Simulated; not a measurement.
# N6WSr2Ni, a composed functional: a self-consistent calculation at fixed positions

Program: an electronic-structure code (development build), plane waves with its own PAW datasets. The cell is a known structure type with other elements put in, then strained and with its atoms displaced. It was generated, and needn't be a real material.

## Input

Lengths are in Å, energies in eV and positions fractional. Keys for the starting density, mixing and convergence are left out.

```yaml
crystal:
  lattice:
    - [-0.073628, 4.059318, 3.961945]
    - [3.920641, -0.009005, 3.897322]
    - [3.957167, 4.031221, -0.045531]
  atoms:
    - { symbol: "N", position: [0.741872, 0.236201, 0.263533] }
    - { symbol: "N", position: [0.272286, 0.708064, 0.263909] }
    - { symbol: "N", position: [0.245123, 0.794674, 0.705155] }
    - { symbol: "N", position: [0.778403, 0.225372, 0.762406] }
    - { symbol: "N", position: [0.233303, 0.28425, 0.731473] }
    - { symbol: "N", position: [0.749306, 0.783692, 0.249646] }
    - { symbol: W, position: [0.005921, 0.023329, 0.966632] }
    - { symbol: Sr, position: [0.279937, 0.202163, 0.224565] }
    - { symbol: Sr, position: [0.763047, 0.696097, 0.792356] }
    - { symbol: Ni, position: [0.500628, 0.499687, 0.497463] }
kpoints:
  mp_grid: { grid: [4, 4, 4], shift: [0.5, 0.5, 0.0] }
magnetization:
  spin_polarized: false
scf:
  occupations: { method: fermi_dirac }
hamiltonian:
  pseudopotentials: { kind: paw }
  xc: { exchange: r2scan, correlation: pbe }
basis:
  ecutwfc: 500
```

## Result

- Free energy: -25656.9017 eV per cell, -2565.6902 eV per atom (its zero depends on the PAW datasets)
- Energy extrapolated to zero smearing: -25656.7719 eV per cell
- Valence electrons: 82
- k-points at the start of the run: 32
- Spin: not polarised

Electrons near each atom are the smooth valence density's integral over a sphere (radii in Å: N 1.02, W 1.40, Sr 1.40, Ni 1.38). The spheres may overlap, only waves up to 11 Å⁻¹ are summed, and the values aren't ionic charges.

| Atom | Electrons |
|---|---|
| N 1 | 4.74 |
| N 2 | 4.67 |
| N 3 | 4.82 |
| N 4 | 5.05 |
| N 5 | 4.88 |
| N 6 | 4.75 |
| W 7 | 13.60 |
| Sr 8 | 8.12 |
| Sr 9 | 8.11 |
| Ni 10 | 18.27 |

Long-wave Fourier components of the smooth valence density, as its integral over the cell times exp(-iG·r), in electrons:

| h k l | d, Å | Re | Im |
|---|---|---|---|
| 1 0 0 | 4.674 | -5.59 | -0.23 |
| 0 0 1 | 4.631 | -4.83 | 1.60 |
| 0 1 0 | 4.573 | -4.67 | -1.88 |
| 1 1 1 | 4.559 | -5.72 | -0.27 |
| 1 0 1 | 4.050 | 20.3 | 8.18 |
| 0 1 1 | 3.974 | 20.5 | -2.58 |
| 1 1 0 | 3.951 | 20.0 | -2.75 |
| 1 -1 0 | 2.850 | 21.5 | 0.07 |
| 1 0 -1 | 2.842 | 21.6 | -2.74 |
| 2 1 1 | 2.835 | 22.1 | 2.13 |
| 1 1 2 | 2.824 | 21.2 | 2.25 |
| 0 1 -1 | 2.822 | 20.5 | -0.85 |
| 1 2 1 | 2.764 | 20.7 | 6.45 |
| 2 0 1 | 2.448 | -5.76 | 1.21 |

This state isn't known to be the ground state.
